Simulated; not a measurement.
# NiO2Ag2, PBE0: a self-consistent calculation at fixed positions

Program: an electronic-structure code (development build), plane waves with its own PAW datasets. The cell matches entry 1509682 of the Crystallography Open Database, at 0.982 times its volume per atom.

## Input

Lengths are in Å, energies in eV and positions fractional. Keys for the starting density, mixing and convergence are left out.

```yaml
crystal:
  lattice:
    - [0.0, 2.897222, 0.0]
    - [2.50909, -1.448611, 0.0]
    - [-0.836357, 1.448611, -7.981847]
  atoms:
    - { symbol: Ni, position: [0.0, 0.0, 0.0], spin: 2.0 }
    - { symbol: O, position: [0.3894, 0.6521, 0.8733], spin: 0.0 }
    - { symbol: O, position: [0.6106, 0.3479, 0.1267], spin: 0.0 }
    - { symbol: Ag, position: [0.7911, 0.22333, 0.64113], spin: 0.0 }
    - { symbol: Ag, position: [0.2089, 0.77667, 0.35887], spin: 0.0 }
kpoints:
  mp_grid: { grid: [7, 7, 3], shift: [0, 0, 0] }
magnetization:
  spin_polarized: true
scf:
  occupations: { method: fermi_dirac, width: 0.1148 }
hamiltonian:
  pseudopotentials: { kind: paw }
  xc: pbe0
basis:
  ecutwfc: 420
```

## Result

- Free energy: -22156.2661 eV per cell, -4431.2532 eV per atom (its zero depends on the PAW datasets)
- Energy extrapolated to zero smearing: -22156.2585 eV per cell
- Valence electrons: 68
- k-points at the start of the run: 74
- Spin: collinear
- Total spin moment of the cell: about 1.2 μB

Electrons near each atom are the smooth valence density's integral over a sphere (radii in Å: Ni 1.38, O 0.95, Ag 1.40). The spheres may overlap, only waves up to 11 Å⁻¹ are summed, and the values aren't ionic charges. The spin moments are the program's own, from other spheres that don't overlap.

| Atom | Electrons | Spin moment, μB |
|---|---|---|
| Ni 1 | 18.40 | 1.05 |
| O 2 | 5.70 | -0.01 |
| O 3 | 5.70 | -0.01 |
| Ag 4 | 18.08 | 0.01 |
| Ag 5 | 18.08 | 0.01 |

Long-wave Fourier components of the smooth valence density, as the integral over the cell of the density times exp(-iG·r), in electrons:

| h k l | d, Å | Re | Im |
|---|---|---|---|
| 0 0 1 | 7.982 | 2.69 | 0.00 |
| 0 0 2 | 3.991 | 8.91 | 0.00 |
| 0 0 3 | 2.661 | 26.9 | 0.00 |
| 0 1 0 | 2.495 | 11.3 | 0.00 |
| 1 0 0 | 2.495 | 11.8 | 0.00 |
| 1 -1 1 | 2.495 | 11.8 | 0.00 |
| 0 1 -1 | 2.456 | -5.15 | 0.00 |
| 1 0 1 | 2.456 | -7.98 | 0.00 |
| 1 -1 0 | 2.456 | -7.98 | 0.00 |
| 0 1 1 | 2.314 | 17.7 | 0.00 |
| 1 0 -1 | 2.314 | 16.2 | 0.00 |
| 1 -1 2 | 2.314 | 16.2 | 0.00 |
| 0 1 -2 | 2.223 | 34.9 | 0.00 |
| 1 0 2 | 2.223 | 33.1 | 0.00 |

This state isn't known to be the ground state.
